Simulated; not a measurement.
# Sc2O2Sm2, PBE with spin-orbit coupling: a self-consistent calculation at fixed positions

Program: an electronic-structure code (development build), plane waves with its own PAW datasets. The cell is a known structure type with other elements put in, at an estimated volume. It was generated, and needn't be a real material.

## Input

Lengths are in Å, energies in eV and positions fractional. Keys for the starting density, mixing and convergence are left out.

```yaml
crystal:
  lattice:
    - [0.0, 4.07147896, 0.0]
    - [4.07147896, 0.0, 0.0]
    - [2.03573948, 2.03573948, -7.44444265]
  atoms:
    - { symbol: Sc, position: [0.5, 0.0, 0.0] }
    - { symbol: Sc, position: [0.0, 0.5, 0.0] }
    - { symbol: O, position: [0.12, 0.12, 0.76] }
    - { symbol: O, position: [0.88, 0.88, 0.24] }
    - { symbol: Sm, position: [0.3249, 0.3249, 0.3502], spin: 5, spin_axis: [0.0, 1.0, 0.0] }
    - { symbol: Sm, position: [0.6751, 0.6751, 0.6498], spin: 5, spin_axis: [0.0, 1.0, 0.0] }
kpoints:
  mp_grid: { grid: [5, 5, 3], shift: [0.5, 0.5, 0.0] }
magnetization:
  noncollinear: true
  spin_orbit: true
scf:
  occupations: { method: cold, width: 0.0678 }
hamiltonian:
  pseudopotentials: { kind: paw_fr }
  xc: pbe
basis:
  ecutwfc: 420
```

## Result

The moments were held by a constraint that the input above leaves out: spin_locking {"lock_directions": true}.

- Free energy: -21913.6341 eV per cell, -3652.2724 eV per atom (its zero depends on the PAW datasets)
- Energy extrapolated to zero smearing: -21913.6336 eV per cell
- Valence electrons: 66
- k-points at the start of the run: 38
- Spin: spinor wavefunctions
- Total spin moment of the cell: about (0.0, 15.1, 0.0) μB

Electrons near each atom are the smooth valence density's integral over a sphere (radii in Å: Sc 1.40, O 0.95, Sm 1.40). The spheres may overlap, only waves up to 11 Å⁻¹ are summed, and the values aren't ionic charges. The spin moments are the program's own, under a smooth weight round each atom that overlaps its neighbours', so an atom can show some of a neighbour's spin and they needn't add up to the total.

| Atom | Electrons | Spin moment (x, y, z), μB |
|---|---|---|
| Sc 1 | 9.63 | 0.00, 0.59, 0.00 |
| Sc 2 | 9.63 | 0.00, 0.58, 0.00 |
| O 3 | 5.45 | 0.00, 0.02, 0.00 |
| O 4 | 5.45 | 0.00, 0.02, 0.00 |
| Sm 5 | 13.78 | 0.00, 5.54, 0.00 |
| Sm 6 | 13.78 | 0.00, 5.54, 0.00 |

Long-wave Fourier components of the smooth valence density, as its integral over the cell times exp(-iG·r), in electrons:

| h k l | d, Å | Re | Im |
|---|---|---|---|
| 0 0 1 | 7.444 | 3.76 | 0.00 |
| 0 1 0 | 3.927 | -2.62 | 0.00 |
| 0 1 1 | 3.927 | -2.62 | 0.00 |
| 1 0 0 | 3.927 | -2.63 | 0.00 |
| 1 0 1 | 3.927 | -2.63 | 0.00 |
| 0 0 2 | 3.722 | -1.26 | 0.00 |
| 0 1 2 | 3.148 | 12.0 | 0.00 |
| 0 1 -1 | 3.148 | 12.0 | 0.00 |
| 1 0 2 | 3.148 | 12.0 | 0.00 |
| 1 0 -1 | 3.148 | 12.0 | 0.00 |
| 1 1 1 | 2.879 | 13.5 | 0.00 |
| 1 -1 0 | 2.879 | 13.5 | 0.00 |
| 1 1 0 | 2.685 | -20.1 | 0.00 |
| 1 1 2 | 2.685 | -20.1 | 0.00 |

An open f shell has many self-consistent states, and a run often ends in a higher one.
